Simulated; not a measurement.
# Rh3LuB, a composed functional +U: a self-consistent calculation at fixed positions

Program: an electronic-structure code (development build), plane waves with its own PAW datasets. The cell is strained, with displaced atoms. It was generated, and needn't be a real material.

## Input

Lengths are in Å, energies in eV and positions fractional. Keys for the starting density, mixing and convergence are left out.

```yaml
crystal:
  lattice:
    - [4.089639, -0.033289, 0.020336]
    - [-0.033289, 4.161502, 0.021903]
    - [0.020336, 0.021903, 4.121779]
  atoms:
    - { symbol: Rh, position: [0.008881, 0.505784, 0.476637] }
    - { symbol: Rh, position: [0.499331, 0.037424, 0.515725] }
    - { symbol: Rh, position: [0.514412, 0.528345, 0.989971] }
    - { symbol: Lu, position: [0.9828, 0.012345, 0.034127] }
    - { symbol: B, position: [0.485153, 0.524079, 0.495751] }
kpoints:
  mp_grid: { grid: [5, 4, 5], shift: [0.0, 0.5, 0.0] }
magnetization:
  spin_polarized: false
scf:
  occupations: { method: fermi_dirac }
  lower_state_search: "off"
hamiltonian:
  pseudopotentials: { kind: paw }
  xc:
    exchange: { pbe: { weight: 1.0, kappa: 1.168, mu: 0.1586 } }
    correlation: lda
  hubbard:
    projectors: all-electron-ortho-atomic
    sites: [{ species: Lu, l: f, u_eff: 6.93 }]
basis:
  ecutwfc: 420
```

## Result

- Free energy: -34126.9440 eV per cell, -6825.3888 eV per atom (its zero depends on the PAW datasets)
- Energy extrapolated to zero smearing: -34126.8919 eV per cell
- Valence electrons: 79
- k-points at the start of the run: 50
- Spin: not polarised

Electrons near each atom are the smooth valence density's integral over a sphere (radii in Å: Rh 1.40, Lu 1.40, B 1.15). The spheres may overlap, only waves up to 11 Å⁻¹ are summed, and the values aren't ionic charges.

| Atom | Electrons |
|---|---|
| Rh 1 | 16.66 |
| Rh 2 | 16.59 |
| Rh 3 | 16.60 |
| Lu 4 | 23.07 |
| B 5 | 3.63 |

Eigenvalues of the Hubbard occupation matrices (for one spin):

- Lu 4 4f: 1.00 1.00 1.00 1.00 1.00 1.00 1.00

Long-wave Fourier components of the smooth valence density, as its integral over the cell times exp(-iG·r), in electrons:

| h k l | d, Å | Re | Im |
|---|---|---|---|
| 0 1 0 | 4.161 | 4.69 | -1.52 |
| 0 0 1 | 4.122 | 4.60 | -4.13 |
| 1 0 0 | 4.089 | 4.81 | 2.37 |
| 0 1 1 | 2.944 | 7.61 | 0.79 |
| 1 -1 0 | 2.940 | 7.68 | 2.11 |
| 1 0 1 | 2.917 | 7.62 | -3.29 |
| 0 1 -1 | 2.913 | 7.77 | 4.13 |
| 1 1 0 | 2.893 | 7.63 | 1.06 |
| 1 0 -1 | 2.888 | 7.10 | 10.2 |
| 1 -1 -1 | 2.394 | 37.7 | 7.16 |
| 1 -1 1 | 2.393 | 39.2 | 2.90 |
| 1 1 1 | 2.384 | 38.4 | -6.71 |
| 1 1 -1 | 2.352 | 37.5 | -2.26 |
| 0 2 0 | 2.080 | 33.5 | -8.41 |

This state isn't known to be the ground state.
